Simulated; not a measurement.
# Pb6Au6Br2S2, a composed functional: a self-consistent calculation at fixed positions

Program: an electronic-structure code (development build), plane waves with its own PAW datasets. The cell is a known structure type with other elements put in, then strained and with its atoms displaced. It was generated, and needn't be a real material.

## Input

Lengths are in Å, energies in eV and positions fractional. Keys for the starting density, mixing and convergence are left out.

```yaml
crystal:
  lattice:
    - [7.649215, 0.005518, -0.001961]
    - [0.002917, 4.057788, 0.039256]
    - [-2.199667, 0.123481, 12.841285]
  atoms:
    - { symbol: Pb, position: [0.293611, 0.751176, 0.932655] }
    - { symbol: Pb, position: [0.692932, 0.250648, 0.065189] }
    - { symbol: Pb, position: [0.702925, 0.758206, 0.782706] }
    - { symbol: Pb, position: [0.296694, 0.244322, 0.214431] }
    - { symbol: Pb, position: [0.248443, 0.244924, 0.543168] }
    - { symbol: Pb, position: [0.749351, 0.777696, 0.455207] }
    - { symbol: Au, position: [0.948993, 0.261906, 0.865776] }
    - { symbol: Au, position: [0.05229, 0.751333, 0.131195] }
    - { symbol: Au, position: [0.959301, 0.25081, 0.37403] }
    - { symbol: Au, position: [0.051825, 0.748563, 0.621256] }
    - { symbol: Au, position: [0.407782, 0.245097, 0.767835] }
    - { symbol: Au, position: [0.591195, 0.75944, 0.233253] }
    - { symbol: Br, position: [0.350686, 0.763058, 0.417505] }
    - { symbol: Br, position: [0.644493, 0.248997, 0.572955] }
    - { symbol: S, position: [0.63054, 0.739744, 0.956815] }
    - { symbol: S, position: [0.379549, 0.25305, 0.047009] }
kpoints:
  mp_grid: { grid: [3, 5, 2], shift: [0.0, 0.0, 0.0] }
magnetization:
  spin_polarized: false
scf:
  occupations: { method: fermi_dirac }
  lower_state_search: "off"
hamiltonian:
  pseudopotentials: { kind: paw }
  xc: { exchange: b88, correlation: lyp }
basis:
  ecutwfc: 420
```

## Result

- Free energy: -158063.7806 eV per cell, -9878.9863 eV per atom (its zero depends on the PAW datasets)
- Energy extrapolated to zero smearing: -158063.7539 eV per cell
- Valence electrons: 224
- k-points at the start of the run: 16
- Spin: not polarised

Electrons near each atom are the smooth valence density's integral over a sphere (radii in Å: Pb 1.40, Au 1.40, Br 1.40, S 1.32). The spheres may overlap, only waves up to 11 Å⁻¹ are summed, and the values aren't ionic charges.

| Atom | Electrons |
|---|---|
| Pb 1 | 12.11 |
| Pb 2 | 12.25 |
| Pb 3 | 12.08 |
| Pb 4 | 12.12 |
| Pb 5 | 12.06 |
| Pb 6 | 12.06 |
| Au 7 | 17.79 |
| Au 8 | 17.79 |
| Au 9 | 17.82 |
| Au 10 | 17.83 |
| Au 11 | 17.80 |
| Au 12 | 17.81 |
| Br 13 | 6.20 |
| Br 14 | 6.21 |
| S 15 | 5.70 |
| S 16 | 5.76 |

Long-wave Fourier components of the smooth valence density, as its integral over the cell times exp(-iG·r), in electrons:

| h k l | d, Å | Re | Im |
|---|---|---|---|
| 0 0 1 | 12.839 | 6.17 | -0.58 |
| 1 0 0 | 7.539 | 7.88 | -1.60 |
| 1 0 -1 | 7.042 | -18.1 | 0.17 |
| 0 0 2 | 6.420 | -6.45 | 0.40 |
| 1 0 1 | 6.068 | -9.05 | 0.83 |
| 1 0 -2 | 5.355 | 33.4 | -0.94 |
| 1 0 2 | 4.524 | -0.54 | 0.77 |
| 0 0 3 | 4.280 | -27.6 | -0.38 |
| 0 1 0 | 4.057 | 3.04 | -0.16 |
| 1 0 -3 | 4.026 | -17.5 | -0.72 |
| 0 1 1 | 3.890 | 7.79 | -1.78 |
| 0 1 -1 | 3.847 | -12.9 | 1.60 |
| 2 0 -1 | 3.795 | 18.2 | 1.70 |
| 2 0 0 | 3.769 | 6.37 | -3.30 |

This state isn't known to be the ground state.
